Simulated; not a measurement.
# CuCeNi2, PBE: a self-consistent calculation at fixed positions

Program: an electronic-structure code (development build), plane waves with its own PAW datasets. The cell is a known structure type with other elements put in, then strained and with its atoms displaced. It was generated, and needn't be a real material.

## Input

Lengths are in Å, energies in eV and positions fractional. Keys for the starting density, mixing and convergence are left out.

```yaml
crystal:
  lattice:
    - [0.081031, 3.126312, 3.226271]
    - [3.312155, -0.054031, 3.361333]
    - [3.228255, 3.177475, 0.029869]
  atoms:
    - { symbol: Cu, position: [0.507077, 0.484678, 0.511984] }
    - { symbol: Ce, position: [0.991765, 0.990906, 0.00123] }
    - { symbol: Ni, position: [0.239095, 0.258297, 0.237496] }
    - { symbol: Ni, position: [0.758952, 0.742638, 0.75614] }
kpoints:
  mp_grid: { grid: [5, 5, 5], shift: [0.0, 0.5, 0.5] }
magnetization:
  spin_polarized: false
scf:
  occupations: { method: fermi_dirac }
  lower_state_search: "off"
hamiltonian:
  pseudopotentials: { kind: paw }
  xc: pbe
basis:
  ecutwfc: 420
```

## Result

- Free energy: -24880.6004 eV per cell, -6220.1501 eV per atom (its zero depends on the PAW datasets)
- Energy extrapolated to zero smearing: -24880.5169 eV per cell
- Valence electrons: 67
- k-points at the start of the run: 63
- Spin: not polarised

Electrons near each atom are the smooth valence density's integral over a sphere (radii in Å: Cu 1.40, Ce 1.40, Ni 1.38). The spheres may overlap, only waves up to 11 Å⁻¹ are summed, and the values aren't ionic charges.

| Atom | Electrons |
|---|---|
| Cu 1 | 18.39 |
| Ce 2 | 9.49 |
| Ni 3 | 17.52 |
| Ni 4 | 17.50 |

Long-wave Fourier components of the smooth valence density, as its integral over the cell times exp(-iG·r), in electrons:

| h k l | d, Å | Re | Im |
|---|---|---|---|
| 0 1 0 | 3.831 | -11.0 | -1.17 |
| 1 1 1 | 3.747 | -11.8 | 0.96 |
| 0 0 1 | 3.704 | -7.84 | 1.18 |
| 1 0 0 | 3.626 | -7.83 | 1.03 |
| 1 1 0 | 3.274 | -8.05 | 1.27 |
| 0 1 1 | 3.227 | -8.02 | 0.09 |
| 1 0 1 | 3.178 | -7.94 | -2.30 |
| 1 2 1 | 2.359 | 39.0 | 1.82 |
| 0 1 -1 | 2.318 | 38.2 | 1.78 |
| 1 1 2 | 2.264 | 37.5 | -0.02 |
| 1 -1 0 | 2.264 | 37.5 | -1.55 |
| 2 1 1 | 2.244 | 37.2 | 0.17 |
| 1 0 -1 | 2.242 | 37.5 | 0.20 |
| 1 2 0 | 2.013 | -9.03 | -1.43 |

This state isn't known to be the ground state.
